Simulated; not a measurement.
# Si2Pt2La, PBE: a self-consistent calculation at fixed positions

Program: an electronic-structure code (development build), plane waves with its own PAW datasets. The cell is disordered. It was generated, and needn't be a real material.

## Input

Lengths are in Å, energies in eV and positions fractional. Keys for the starting density, mixing and convergence are left out.

```yaml
crystal:
  lattice:
    - [4.643387, 0.274951, -0.041512]
    - [0.03027, 4.168365, -0.73746]
    - [0.296099, -0.07926, 5.186098]
  atoms:
    - { symbol: Si, position: [0.34148, 0.754742, 0.034363] }
    - { symbol: Si, position: [0.67513, 0.381673, 0.79553] }
    - { symbol: Pt, position: [0.411226, 0.878021, 0.506381] }
    - { symbol: Pt, position: [0.929306, 0.863647, 0.783318] }
    - { symbol: La, position: [0.972291, 0.355883, 0.284645] }
kpoints:
  mp_grid: { grid: [4, 4, 4], shift: [0.5, 0.5, 0.5] }
magnetization:
  spin_polarized: false
scf:
  occupations: { method: gaussian, width: 0.025 }
  lower_state_search: "off"
hamiltonian:
  pseudopotentials: { kind: paw }
  xc: pbe
basis:
  ecutwfc: 420
```

## Result

- Free energy: -32570.5110 eV per cell, -6514.1022 eV per atom (its zero depends on the PAW datasets)
- Energy extrapolated to zero smearing: -32570.5103 eV per cell
- Valence electrons: 55
- k-points at the start of the run: 32
- Spin: not polarised

Electrons near each atom are the smooth valence density's integral over a sphere (radii in Å: Si 1.40, Pt 1.40, La 1.40). The spheres may overlap, only waves up to 11 Å⁻¹ are summed, and the values aren't ionic charges.

| Atom | Electrons |
|---|---|
| Si 1 | 3.57 |
| Si 2 | 3.66 |
| Pt 3 | 17.00 |
| Pt 4 | 17.22 |
| La 5 | 8.29 |

Long-wave Fourier components of the smooth valence density, as its integral over the cell times exp(-iG·r), in electrons:

| h k l | d, Å | Re | Im |
|---|---|---|---|
| 0 0 1 | 5.093 | -10.2 | 9.89 |
| 1 0 0 | 4.633 | 5.20 | -0.16 |
| 0 1 0 | 4.145 | 13.5 | 15.6 |
| 0 1 -1 | 3.568 | 5.19 | -14.8 |
| 1 0 1 | 3.536 | 5.03 | 11.8 |
| 1 0 -1 | 3.327 | 15.8 | 1.22 |
| 1 1 0 | 3.215 | 0.46 | -5.20 |
| 1 -1 0 | 2.977 | -4.70 | 0.07 |
| 0 1 1 | 2.949 | -16.1 | 4.35 |
| 1 1 -1 | 2.860 | 16.8 | 7.31 |
| 1 -1 1 | 2.795 | 18.7 | 8.00 |
| 1 1 1 | 2.596 | -7.07 | 15.2 |
| 0 0 2 | 2.546 | -1.69 | 4.40 |
| 1 -1 -1 | 2.392 | 4.69 | -11.7 |

This state isn't known to be the ground state.
